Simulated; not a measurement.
# Ga2V2Co4, PBE: a self-consistent calculation at fixed positions

Program: an electronic-structure code (development build), plane waves with its own PAW datasets. The cell is disordered. It was generated, and needn't be a real material.

## Input

Lengths are in Å, energies in eV and positions fractional. Keys for the starting density, mixing and convergence are left out.

```yaml
crystal:
  lattice:
    - [4.548173, 0.13343, 0.275007]
    - [-0.401978, 5.288925, 0.395213]
    - [0.506968, 0.620303, 4.700198]
  atoms:
    - { symbol: Ga, position: [0.449371, 0.37433, 0.404526] }
    - { symbol: Ga, position: [0.950968, 0.202887, 0.57164] }
    - { symbol: V, position: [0.281451, 0.256867, 0.945665] }
    - { symbol: V, position: [0.01613, 0.682072, 0.441742] }
    - { symbol: Co, position: [0.787557, 0.441091, 0.951069] }
    - { symbol: Co, position: [0.036385, 0.842179, 0.903477] }
    - { symbol: Co, position: [0.694665, 0.030452, 0.258891] }
    - { symbol: Co, position: [0.532796, 0.819381, 0.913612] }
kpoints:
  mp_grid: { grid: [4, 4, 4], shift: [0.0, 0.0, 0.0] }
magnetization:
  spin_polarized: false
scf:
  occupations: { method: tetrahedron }
  lower_state_search: "off"
hamiltonian:
  pseudopotentials: { kind: paw }
  xc: pbe
basis:
  ecutwfc: 420
```

## Result

- Free energy: -33891.7672 eV per cell, -4236.4709 eV per atom (its zero depends on the PAW datasets)
- Valence electrons: 120
- k-points at the start of the run: 36
- Spin: not polarised

Electrons near each atom are the smooth valence density's integral over a sphere (radii in Å: Ga 1.40, V 1.40, Co 1.39). The spheres may overlap, only waves up to 11 Å⁻¹ are summed, and the values aren't ionic charges.

| Atom | Electrons |
|---|---|
| Ga 1 | 12.45 |
| Ga 2 | 12.56 |
| V 3 | 12.22 |
| V 4 | 12.11 |
| Co 5 | 17.05 |
| Co 6 | 17.08 |
| Co 7 | 16.87 |
| Co 8 | 16.72 |

Long-wave Fourier components of the smooth valence density, as the integral over the cell of the density times exp(-iG·r), in electrons:

| h k l | d, Å | Re | Im |
|---|---|---|---|
| 0 1 0 | 5.202 | 5.88 | -1.66 |
| 0 0 1 | 4.599 | 19.4 | 4.16 |
| 1 0 0 | 4.479 | 6.72 | 16.4 |
| 0 1 1 | 3.860 | -3.08 | 9.64 |
| 1 0 1 | 3.546 | 0.51 | 15.7 |
| 1 -1 0 | 3.532 | 0.02 | -3.07 |
| 1 1 0 | 3.271 | -0.38 | 9.66 |
| 0 1 -1 | 3.141 | 11.7 | 16.1 |
| 1 1 1 | 3.071 | 16.3 | -17.9 |
| 1 0 -1 | 2.953 | -15.3 | -7.03 |
| 1 -1 1 | 2.806 | 5.30 | -4.10 |
| 1 -1 -1 | 2.796 | -6.27 | -13.4 |
| 0 2 0 | 2.601 | -11.9 | 21.7 |
| 0 2 1 | 2.493 | -11.2 | 8.54 |

This state isn't known to be the ground state. Spin polarisation was switched off, and a magnetic state may lie much lower.
